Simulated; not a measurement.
# Mn2K2P2, a composed functional: a self-consistent calculation at fixed positions

Program: an electronic-structure code (development build), plane waves with its own PAW datasets. The cell is strained, with displaced atoms. It was generated, and needn't be a real material.

## Input

Lengths are in Å, energies in eV and positions fractional. Keys for the starting density, mixing and convergence are left out.

```yaml
crystal:
  lattice:
    - [4.100566, 0.003579, -0.090351]
    - [0.003579, 4.14403, -0.056854]
    - [-0.162061, -0.101977, 7.322969]
  atoms:
    - { symbol: Mn, position: [0.981412, 0.004264, 0.018158] }
    - { symbol: Mn, position: [0.514034, 0.479695, 0.00398] }
    - { symbol: K, position: [0.507657, 0.962129, 0.638911] }
    - { symbol: K, position: [0.084783, 0.481365, 0.395284] }
    - { symbol: P, position: [0.496851, 0.997991, 0.183584] }
    - { symbol: P, position: [0.013881, 0.443656, 0.829838] }
kpoints:
  mp_grid: { grid: [5, 4, 3], shift: [0.5, 0.0, 0.5] }
magnetization:
  spin_polarized: false
scf:
  occupations: { method: fermi_dirac }
  lower_state_search: "off"
hamiltonian:
  pseudopotentials: { kind: paw }
  xc: { exchange: r2scan, correlation: pbe }
basis:
  ecutwfc: 500
```

## Result

- Free energy: -12410.5725 eV per cell, -2068.4287 eV per atom (its zero depends on the PAW datasets)
- Energy extrapolated to zero smearing: -12410.4521 eV per cell
- Valence electrons: 58
- k-points at the start of the run: 31
- Spin: not polarised

Electrons near each atom are the smooth valence density's integral over a sphere (radii in Å: Mn 1.40, K 1.40, P 1.39). The spheres may overlap, only waves up to 11 Å⁻¹ are summed, and the values aren't ionic charges.

| Atom | Electrons |
|---|---|
| Mn 1 | 14.54 |
| Mn 2 | 14.50 |
| K 3 | 7.91 |
| K 4 | 7.90 |
| P 5 | 4.71 |
| P 6 | 4.70 |

Long-wave Fourier components of the smooth valence density, as its integral over the cell times exp(-iG·r), in electrons:

| h k l | d, Å | Re | Im |
|---|---|---|---|
| 0 0 1 | 7.316 | 20.5 | -0.88 |
| 0 1 0 | 4.143 | 0.15 | -2.19 |
| 1 0 0 | 4.098 | -0.91 | -0.72 |
| 0 0 2 | 3.658 | 19.8 | -2.99 |
| 0 1 -1 | 3.648 | 1.57 | -4.91 |
| 1 0 -1 | 3.644 | 1.57 | 8.36 |
| 0 1 1 | 3.563 | 0.10 | -0.11 |
| 1 0 1 | 3.510 | -1.82 | 0.35 |
| 1 1 0 | 2.914 | 7.67 | 1.85 |
| 1 -1 0 | 2.912 | 8.15 | 4.40 |
| 1 0 -2 | 2.791 | -1.18 | -7.62 |
| 0 1 -2 | 2.780 | -4.28 | 11.3 |
| 1 1 -1 | 2.756 | 22.5 | 2.30 |
| 1 -1 -1 | 2.717 | 23.5 | -1.16 |

This state isn't known to be the ground state.
